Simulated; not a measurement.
# F6K2Ir, PBE: a self-consistent calculation at fixed positions

Program: an electronic-structure code (development build), plane waves with its own PAW datasets. The cell is strained, with displaced atoms. It was generated, and needn't be a real material.

## Input

Lengths are in Å, energies in eV and positions fractional. Keys for the starting density, mixing and convergence are left out.

```yaml
crystal:
  lattice:
    - [5.710249, -0.154365, -0.09237]
    - [-2.988809, 5.066077, 0.064096]
    - [-0.074208, 0.016616, 4.77572]
  atoms:
    - { symbol: F, position: [0.14469, 0.801595, 0.213334] }
    - { symbol: F, position: [0.149986, 0.324331, 0.21257] }
    - { symbol: F, position: [0.700525, 0.835455, 0.216641] }
    - { symbol: F, position: [0.831197, 0.173, 0.768972] }
    - { symbol: F, position: [0.31631, 0.183699, 0.761173] }
    - { symbol: F, position: [0.855382, 0.653647, 0.796464] }
    - { symbol: K, position: [0.306422, 0.652849, 0.705074] }
    - { symbol: K, position: [0.651332, 0.327228, 0.297555] }
    - { symbol: Ir, position: [0.03136, 0.02835, 0.00572] }
kpoints:
  mp_grid: { grid: [4, 4, 4], shift: [0.0, 0.5, 0.0] }
magnetization:
  spin_polarized: false
scf:
  occupations: { method: fermi_dirac }
  lower_state_search: "off"
hamiltonian:
  pseudopotentials: { kind: paw }
  xc: pbe
basis:
  ecutwfc: 420
```

## Result

- Free energy: -19862.8984 eV per cell, -2206.9887 eV per atom (its zero depends on the PAW datasets)
- Energy extrapolated to zero smearing: -19862.7845 eV per cell
- Valence electrons: 77
- k-points at the start of the run: 32
- Spin: not polarised

Electrons near each atom are the smooth valence density's integral over a sphere (radii in Å: F 0.96, K 1.40, Ir 1.40). The spheres may overlap, only waves up to 11 Å⁻¹ are summed, and the values aren't ionic charges.

| Atom | Electrons |
|---|---|
| F 1 | 6.69 |
| F 2 | 6.80 |
| F 3 | 6.72 |
| F 4 | 6.67 |
| F 5 | 6.78 |
| F 6 | 6.66 |
| K 7 | 7.83 |
| K 8 | 7.82 |
| Ir 9 | 16.73 |

Long-wave Fourier components of the smooth valence density, as the integral over the cell of the density times exp(-iG·r), in electrons:

| h k l | d, Å | Re | Im |
|---|---|---|---|
| 1 -1 0 | 5.068 | 12.8 | -1.14 |
| 0 1 0 | 4.983 | 10.4 | -3.14 |
| 1 0 0 | 4.839 | 16.9 | -2.68 |
| 0 0 1 | 4.774 | 16.6 | -0.21 |
| 1 -1 -1 | 3.530 | 13.8 | 1.55 |
| 0 1 1 | 3.457 | 14.1 | -1.62 |
| 1 0 -1 | 3.440 | 13.0 | -1.21 |
| 0 1 -1 | 3.437 | 10.5 | 1.07 |
| 1 -1 1 | 3.422 | 13.5 | -2.21 |
| 1 0 1 | 3.358 | 15.8 | -1.65 |
| 1 -2 0 | 2.940 | 8.60 | 4.88 |
| 2 -1 0 | 2.851 | 8.12 | -1.43 |
| 1 1 0 | 2.806 | 7.10 | 0.71 |
| 2 -2 0 | 2.534 | -7.78 | 0.33 |

This state isn't known to be the ground state.
